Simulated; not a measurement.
# Au4In2Ge4, a composed functional: a self-consistent calculation at fixed positions

Program: an electronic-structure code (development build), plane waves with its own PAW datasets. The cell is a known structure type with other elements put in, at an estimated volume. It was generated, and needn't be a real material.

## Input

Lengths are in Å, energies in eV and positions fractional. Keys for the starting density, mixing and convergence are left out.

```yaml
crystal:
  lattice:
    - [6.882107, 0.0, 0.0]
    - [0.0, 6.882107, 0.0]
    - [0.0, 0.0, 3.975456]
  atoms:
    - { symbol: Au, position: [0.17864, 0.67864, 0.5] }
    - { symbol: Au, position: [0.32136, 0.17864, 0.5] }
    - { symbol: Au, position: [0.82136, 0.32136, 0.5] }
    - { symbol: Au, position: [0.67864, 0.82136, 0.5] }
    - { symbol: In, position: [0.0, 0.0, 0.0] }
    - { symbol: In, position: [0.5, 0.5, 0.0] }
    - { symbol: Ge, position: [0.37987, 0.87987, 0.0] }
    - { symbol: Ge, position: [0.12013, 0.37987, 0.0] }
    - { symbol: Ge, position: [0.62013, 0.12013, 0.0] }
    - { symbol: Ge, position: [0.87987, 0.62013, 0.0] }
kpoints:
  mp_grid: { grid: [3, 3, 5], shift: [0.5, 0.5, 0.0] }
magnetization:
  spin_polarized: false
scf:
  occupations: { method: gaussian, width: 0.0849 }
  lower_state_search: "off"
hamiltonian:
  pseudopotentials: { kind: paw }
  xc: { exchange: { slater: 0.45, rpw86: 0.55 }, correlation: pbe }
basis:
  ecutwfc: 420
```

## Result

- Free energy: -80204.8830 eV per cell, -8020.4883 eV per atom (its zero depends on the PAW datasets)
- Energy extrapolated to zero smearing: -80204.8682 eV per cell
- Valence electrons: 158
- k-points at the start of the run: 9
- Spin: not polarised

Electrons near each atom are the smooth valence density's integral over a sphere (radii in Å: Au 1.40, In 1.40, Ge 1.40). The spheres may overlap, only waves up to 11 Å⁻¹ are summed, and the values aren't ionic charges.

| Atom | Electrons |
|---|---|
| Au 1 | 17.77 |
| Au 2 | 17.77 |
| Au 3 | 17.77 |
| Au 4 | 17.77 |
| In 5 | 11.52 |
| In 6 | 11.52 |
| Ge 7 | 13.02 |
| Ge 8 | 13.02 |
| Ge 9 | 13.02 |
| Ge 10 | 13.02 |

Long-wave Fourier components of the smooth valence density, as its integral over the cell times exp(-iG·r), in electrons:

| h k l | d, Å | Re | Im |
|---|---|---|---|
| 1 1 0 | 4.866 | -16.4 | 0.00 |
| 1 -1 0 | 4.866 | -16.4 | 0.00 |
| 0 0 1 | 3.975 | 5.59 | 0.00 |
| 0 2 0 | 3.441 | -13.3 | 0.00 |
| 2 0 0 | 3.441 | -13.3 | 0.00 |
| 1 1 1 | 3.079 | 3.61 | 0.00 |
| 1 1 -1 | 3.079 | 3.61 | 0.00 |
| 1 -1 1 | 3.079 | 3.61 | 0.00 |
| 1 -1 -1 | 3.079 | 3.61 | 0.00 |
| 1 2 0 | 3.078 | -6.93 | 0.00 |
| 1 -2 0 | 3.078 | 6.93 | 0.00 |
| 2 1 0 | 3.078 | 6.93 | 0.00 |
| 2 -1 0 | 3.078 | -6.93 | 0.00 |
| 0 2 1 | 2.602 | 40.6 | 0.00 |

This state isn't known to be the ground state.
